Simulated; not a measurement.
# PBO4, B3LYP5: a self-consistent calculation at fixed positions

Program: an electronic-structure code (development build), plane waves with its own PAW datasets. The cell is strained, with displaced atoms. It was generated, and needn't be a real material.

## Input

Lengths are in Å, energies in eV and positions fractional. Keys for the starting density, mixing and convergence are left out.

```yaml
crystal:
  lattice:
    - [-0.002316, 4.331497, -0.000926]
    - [4.334941, -0.002316, 0.001595]
    - [2.16509, 2.1653, -3.334052]
  atoms:
    - { symbol: P, position: [0.992909, 0.000567, 0.004948] }
    - { symbol: B, position: [0.754775, 0.256072, 0.499233] }
    - { symbol: O, position: [0.386626, 0.271546, 0.732314] }
    - { symbol: O, position: [0.730401, 0.131024, 0.254004] }
    - { symbol: O, position: [0.862524, 0.987626, 0.739649] }
    - { symbol: O, position: [0.010167, 0.603181, 0.265976] }
kpoints:
  mp_grid: { grid: [3, 3, 4], shift: [0, 0, 0] }
magnetization:
  spin_polarized: false
scf:
  occupations: { method: fermi_dirac }
hamiltonian:
  pseudopotentials: { kind: paw }
  xc: b3lyp5
basis:
  ecutwfc: 420
```

## Result

The hybrid ran on the mesh above. Its free energy and density were then corrected to a 5×5×5 mesh, by adding the change that a BLYP run showed between the two meshes.

- Free energy: -3193.5531 eV per cell, -532.2588 eV per atom (its zero depends on the PAW datasets)
- Valence electrons: 32
- k-points at the start of the run: 19
- Spin: not polarised

Electrons near each atom are the smooth valence density's integral over a sphere (radii in Å: P 1.39, B 1.15, O 0.95). The spheres may overlap, only waves up to 11 Å⁻¹ are summed, and the values aren't ionic charges.

| Atom | Electrons |
|---|---|
| P 1 | 9.35 |
| B 2 | 5.34 |
| O 3 | 6.06 |
| O 4 | 6.08 |
| O 5 | 6.06 |
| O 6 | 6.07 |

Long-wave Fourier components of the smooth valence density, as its integral over the cell times exp(-iG·r), in electrons:

| h k l | d, Å | Re | Im |
|---|---|---|---|
| 0 1 0 | 3.636 | 5.68 | -6.60 |
| 0 1 1 | 3.633 | 6.00 | 6.48 |
| 1 0 1 | 3.633 | 5.78 | -6.19 |
| 1 0 0 | 3.632 | 5.88 | 6.63 |
| 0 0 1 | 3.334 | -0.90 | -0.06 |
| 1 -1 0 | 3.066 | -0.46 | 0.45 |
| 1 1 1 | 3.062 | -0.25 | -0.26 |
| 1 -1 1 | 2.258 | 1.12 | 11.4 |
| 1 -1 -1 | 2.256 | 1.18 | -10.8 |
| 1 1 0 | 2.256 | 0.98 | 11.0 |
| 1 1 2 | 2.255 | 1.85 | -11.2 |
| 0 2 1 | 2.167 | -6.91 | -0.38 |
| 2 0 1 | 2.166 | -7.10 | -0.64 |
| 0 1 -1 | 1.979 | -2.03 | -2.41 |

This state isn't known to be the ground state.
